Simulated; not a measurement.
# O6Sr2CuSb, BLYP: a self-consistent calculation at fixed positions

Program: an electronic-structure code (development build), plane waves with its own PAW datasets. The cell is a known structure type with other elements put in, at an estimated volume. It was generated, and needn't be a real material.

## Input

Lengths are in Å, energies in eV and positions fractional. Keys for the starting density, mixing and convergence are left out.

```yaml
crystal:
  lattice:
    - [0.0, 5.460219, 0.0]
    - [5.460219, 0.0, 0.0]
    - [2.730109, 2.730109, -4.256131]
  atoms:
    - { symbol: O, position: [0.206, 0.297, 0.0] }
    - { symbol: O, position: [0.297, 0.794, 0.0] }
    - { symbol: O, position: [0.794, 0.703, 0.0] }
    - { symbol: O, position: [0.703, 0.206, 0.0] }
    - { symbol: O, position: [0.28, 0.28, 0.44] }
    - { symbol: O, position: [0.72, 0.72, 0.56] }
    - { symbol: Sr, position: [0.75, 0.25, 0.5] }
    - { symbol: Sr, position: [0.25, 0.75, 0.5] }
    - { symbol: Cu, position: [0.0, 0.0, 0.0] }
    - { symbol: Sb, position: [0.5, 0.5, 0.0] }
kpoints:
  mp_grid: { grid: [4, 4, 4], shift: [0.0, 0.0, 0.5] }
magnetization:
  spin_polarized: false
scf:
  occupations: { method: fermi_dirac }
  lower_state_search: "off"
hamiltonian:
  pseudopotentials: { kind: paw }
  xc: blyp
basis:
  ecutwfc: 420
```

## Result

- Free energy: -23667.5366 eV per cell, -2366.7537 eV per atom (its zero depends on the PAW datasets)
- Energy extrapolated to zero smearing: -23667.4861 eV per cell
- Valence electrons: 90
- k-points at the start of the run: 12
- Spin: not polarised

Electrons near each atom are the smooth valence density's integral over a sphere (radii in Å: O 0.95, Sr 1.40, Cu 1.40, Sb 1.40). The spheres may overlap, only waves up to 11 Å⁻¹ are summed, and the values aren't ionic charges.

| Atom | Electrons |
|---|---|
| O 1 | 5.73 |
| O 2 | 5.73 |
| O 3 | 5.73 |
| O 4 | 5.73 |
| O 5 | 5.77 |
| O 6 | 5.77 |
| Sr 7 | 8.05 |
| Sr 8 | 8.05 |
| Cu 9 | 18.83 |
| Sb 10 | 14.53 |

Long-wave Fourier components of the smooth valence density, as its integral over the cell times exp(-iG·r), in electrons:

| h k l | d, Å | Re | Im |
|---|---|---|---|
| 0 1 0 | 4.596 | 3.00 | 0.00 |
| 0 1 1 | 4.596 | 3.00 | 0.00 |
| 1 0 0 | 4.596 | 3.00 | 0.00 |
| 1 0 1 | 4.596 | 3.00 | 0.00 |
| 0 0 1 | 4.256 | 25.5 | 0.00 |
| 1 1 1 | 3.861 | 22.8 | 0.00 |
| 1 -1 0 | 3.861 | 22.8 | 0.00 |
| 1 1 0 | 2.860 | 21.6 | 0.00 |
| 1 1 2 | 2.860 | 21.6 | 0.00 |
| 1 -1 1 | 2.860 | 21.6 | 0.00 |
| 1 -1 -1 | 2.860 | 21.6 | 0.00 |
| 0 2 1 | 2.730 | 24.4 | 0.00 |
| 2 0 1 | 2.730 | 24.4 | 0.00 |
| 0 1 2 | 2.518 | 9.79 | 0.00 |

This state isn't known to be the ground state.
